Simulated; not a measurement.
# Ru4N2, PBE +U with spin-orbit coupling: a self-consistent calculation at fixed positions

Program: an electronic-structure code (development build), plane waves with its own PAW datasets. The cell is a known structure type with other elements put in, then strained and with its atoms displaced. It was generated, and needn't be a real material.

## Input

Lengths are in Å, energies in eV and positions fractional. Keys for the starting density, mixing and convergence are left out.

```yaml
crystal:
  lattice:
    - [3.031654, -0.015182, 0.035739]
    - [-0.024505, 4.829925, -0.070834]
    - [0.05441, -0.066815, 4.67086]
  atoms:
    - { symbol: Ru, position: [0.986329, 0.288251, 0.278389], spin: 2, spin_axis: [0.01165, -0.0143, 0.99983] }
    - { symbol: Ru, position: [0.49328, 0.155288, 0.785666], spin: 2, spin_axis: [0.01165, -0.0143, 0.99983] }
    - { symbol: Ru, position: [0.951344, 0.672587, 0.707517], spin: 2, spin_axis: [0.01165, -0.0143, 0.99983] }
    - { symbol: Ru, position: [0.56081, 0.848538, 0.229731], spin: 2, spin_axis: [0.01165, -0.0143, 0.99983] }
    - { symbol: "N", position: [0.992486, 0.008331, 0.000457] }
    - { symbol: "N", position: [0.453495, 0.479993, 0.52958] }
kpoints:
  mp_grid: { grid: [6, 4, 4], shift: [0.0, 0.0, 0.0] }
magnetization:
  noncollinear: true
  spin_orbit: true
scf:
  occupations: { method: fermi_dirac, width: 0.0999 }
hamiltonian:
  pseudopotentials: { kind: paw_fr }
  xc: pbe
  hubbard:
    projectors: all-electron-ortho-atomic
    sites: [{ species: Ru, l: d, u_eff: 1.47 }]
basis:
  ecutwfc: 420
```

## Result

- Free energy: -24279.3619 eV per cell, -4046.5603 eV per atom (its zero depends on the PAW datasets)
- Energy extrapolated to zero smearing: -24279.2712 eV per cell
- Valence electrons: 74
- k-points at the start of the run: 96
- Spin: spinor wavefunctions, with every site's spin moment under 0.01 μB

Electrons near each atom are the smooth valence density's integral over a sphere (radii in Å: Ru 1.40, N 1.02). The spheres may overlap, only waves up to 11 Å⁻¹ are summed, and the values aren't ionic charges.

| Atom | Electrons |
|---|---|
| Ru 1 | 15.79 |
| Ru 2 | 15.81 |
| Ru 3 | 15.71 |
| Ru 4 | 15.68 |
| N 5 | 5.46 |
| N 6 | 5.15 |

Eigenvalues of the Hubbard occupation matrices (spin and orbital together):

- Ru 1 4d: 0.60 0.60 0.65 0.65 0.72 0.72 0.78 0.78 0.82 0.82
- Ru 2 4d: 0.60 0.60 0.65 0.65 0.76 0.76 0.77 0.77 0.81 0.81
- Ru 3 4d: 0.57 0.57 0.71 0.71 0.72 0.72 0.76 0.76 0.82 0.82
- Ru 4 4d: 0.61 0.61 0.69 0.69 0.72 0.72 0.77 0.77 0.81 0.81

Long-wave Fourier components of the smooth valence density, as its integral over the cell times exp(-iG·r), in electrons:

| h k l | d, Å | Re | Im |
|---|---|---|---|
| 0 1 0 | 4.828 | 5.69 | -2.06 |
| 0 0 1 | 4.668 | -1.11 | 0.27 |
| 0 1 -1 | 3.405 | 12.8 | 2.04 |
| 0 1 1 | 3.309 | 8.59 | -4.53 |
| 1 0 0 | 3.031 | 0.36 | 6.25 |
| 1 -1 0 | 2.578 | -4.69 | 1.43 |
| 1 0 1 | 2.570 | 1.03 | -1.00 |
| 1 1 0 | 2.556 | -13.5 | 1.02 |
| 1 0 -1 | 2.516 | -2.64 | 1.90 |
| 0 2 0 | 2.414 | -11.1 | -2.30 |
| 0 0 2 | 2.334 | -21.7 | -0.85 |
| 1 -1 1 | 2.291 | 25.9 | -0.53 |
| 1 1 1 | 2.246 | -20.6 | -1.84 |
| 1 1 -1 | 2.238 | 20.7 | 1.17 |

This state isn't known to be the ground state.
